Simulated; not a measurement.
# RbF6P, PBE: a self-consistent calculation at fixed positions

Program: an electronic-structure code (development build), plane waves with its own PAW datasets. The cell is a known structure type with other elements put in, at an estimated volume. It was generated, and needn't be a real material.

## Input

Lengths are in Å, energies in eV and positions fractional. Keys for the starting density, mixing and convergence are left out.

```yaml
crystal:
  lattice:
    - [0.0, 4.130877, 4.130877]
    - [4.130877, 0.0, 4.130877]
    - [4.130877, 4.130877, 0.0]
  atoms:
    - { symbol: Rb, position: [0.5, 0.5, 0.5] }
    - { symbol: F, position: [0.7971, 0.2029, 0.2029] }
    - { symbol: F, position: [0.2029, 0.7971, 0.2029] }
    - { symbol: F, position: [0.2029, 0.7971, 0.7971] }
    - { symbol: F, position: [0.7971, 0.2029, 0.7971] }
    - { symbol: F, position: [0.2029, 0.2029, 0.7971] }
    - { symbol: F, position: [0.7971, 0.7971, 0.2029] }
    - { symbol: P, position: [0.0, 0.0, 0.0] }
kpoints:
  mp_grid: { grid: [4, 4, 4], shift: [0.0, 0.0, 0.0] }
magnetization:
  spin_polarized: false
scf:
  occupations: { method: fermi_dirac }
  lower_state_search: "off"
hamiltonian:
  pseudopotentials: { kind: paw }
  xc: pbe
basis:
  ecutwfc: 420
```

## Result

- Free energy: -8877.7430 eV per cell, -1109.7179 eV per atom (its zero depends on the PAW datasets)
- Energy extrapolated to zero smearing: -8877.7430 eV per cell
- Valence electrons: 56
- k-points at the start of the run: 8
- Spin: not polarised

Electrons near each atom are the smooth valence density's integral over a sphere (radii in Å: Rb 1.40, F 0.96, P 1.39). The spheres may overlap, only waves up to 11 Å⁻¹ are summed, and the values aren't ionic charges.

| Atom | Electrons |
|---|---|
| Rb 1 | 7.59 |
| F 2 | 6.79 |
| F 3 | 6.79 |
| F 4 | 6.79 |
| F 5 | 6.79 |
| F 6 | 6.79 |
| F 7 | 6.79 |
| P 8 | 9.09 |

Long-wave Fourier components of the smooth valence density, as its integral over the cell times exp(-iG·r), in electrons:

| h k l | d, Å | Re | Im |
|---|---|---|---|
| 0 1 0 | 4.770 | 7.65 | 0.00 |
| 1 0 0 | 4.770 | 7.65 | 0.00 |
| 1 1 1 | 4.770 | 7.65 | 0.00 |
| 0 0 1 | 4.770 | 7.65 | 0.00 |
| 0 1 1 | 4.131 | 22.6 | 0.00 |
| 1 0 1 | 4.131 | 22.6 | 0.00 |
| 1 1 0 | 4.131 | 22.6 | 0.00 |
| 1 2 1 | 2.921 | -1.75 | 0.00 |
| 1 -1 0 | 2.921 | -1.75 | 0.00 |
| 2 1 1 | 2.921 | -1.75 | 0.00 |
| 0 1 -1 | 2.921 | -1.75 | 0.00 |
| 1 0 -1 | 2.921 | -1.75 | 0.00 |
| 1 1 2 | 2.921 | -1.75 | 0.00 |
| 0 2 1 | 2.491 | -4.22 | 0.00 |

This state isn't known to be the ground state.
